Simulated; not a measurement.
# I6Cs2Te, r2SCAN: a self-consistent calculation at fixed positions

Program: an electronic-structure code (development build), plane waves with its own PAW datasets. The cell is strained, with displaced atoms. It was generated, and needn't be a real material.

## Input

Lengths are in Å, energies in eV and positions fractional. Keys for the starting density, mixing and convergence are left out.

```yaml
crystal:
  lattice:
    - [0.055912, 5.771338, 5.814026]
    - [5.63162, 0.026946, 5.842992]
    - [5.732184, 5.900867, -0.073617]
  atoms:
    - { symbol: I, position: [0.724823, 0.280506, 0.304987] }
    - { symbol: I, position: [0.208767, 0.800219, 0.288141] }
    - { symbol: I, position: [0.270935, 0.772072, 0.700387] }
    - { symbol: I, position: [0.729737, 0.257629, 0.785694] }
    - { symbol: I, position: [0.233401, 0.276851, 0.74979] }
    - { symbol: I, position: [0.760824, 0.719604, 0.240175] }
    - { symbol: Cs, position: [0.290441, 0.260757, 0.203089] }
    - { symbol: Cs, position: [0.778312, 0.766913, 0.706572] }
    - { symbol: Te, position: [0.975783, 0.025151, 0.026481] }
kpoints:
  mp_grid: { grid: [3, 3, 3], shift: [0.0, 0.0, 0.5] }
magnetization:
  spin_polarized: false
scf:
  occupations: { method: fermi_dirac }
  lower_state_search: "off"
hamiltonian:
  pseudopotentials: { kind: paw }
  xc: r2scan
basis:
  ecutwfc: 500
```

## Result

- Free energy: -63542.3874 eV per cell, -7060.2653 eV per atom (its zero depends on the PAW datasets)
- Energy extrapolated to zero smearing: -63542.3851 eV per cell
- Valence electrons: 136
- k-points at the start of the run: 14
- Spin: not polarised

Electrons near each atom are the smooth valence density's integral over a sphere (radii in Å: I 1.40, Cs 1.40, Te 1.40). The spheres may overlap, only waves up to 11 Å⁻¹ are summed, and the values aren't ionic charges.

| Atom | Electrons |
|---|---|
| I 1 | 15.05 |
| I 2 | 15.11 |
| I 3 | 15.05 |
| I 4 | 15.11 |
| I 5 | 15.07 |
| I 6 | 15.06 |
| Cs 7 | 6.68 |
| Cs 8 | 6.69 |
| Te 9 | 13.80 |

Long-wave Fourier components of the smooth valence density, as the integral over the cell of the density times exp(-iG·r), in electrons:

| h k l | d, Å | Re | Im |
|---|---|---|---|
| 0 0 1 | 6.789 | 4.83 | -1.96 |
| 1 1 1 | 6.677 | 1.66 | -0.99 |
| 0 1 0 | 6.631 | 11.8 | -2.78 |
| 1 0 0 | 6.590 | 13.4 | 2.51 |
| 1 1 0 | 5.864 | 29.7 | -1.13 |
| 1 0 1 | 5.820 | 29.1 | 1.42 |
| 0 1 1 | 5.652 | 27.8 | -12.1 |
| 0 1 -1 | 4.168 | -5.85 | -7.77 |
| 1 1 2 | 4.111 | 0.76 | 16.0 |
| 2 1 1 | 4.096 | -4.87 | -7.62 |
| 1 0 -1 | 4.085 | -5.45 | 9.02 |
| 1 2 1 | 4.055 | -4.31 | -7.99 |
| 1 -1 0 | 4.001 | -2.92 | -10.9 |
| 1 1 -1 | 3.555 | 3.14 | 3.53 |

This state isn't known to be the ground state.
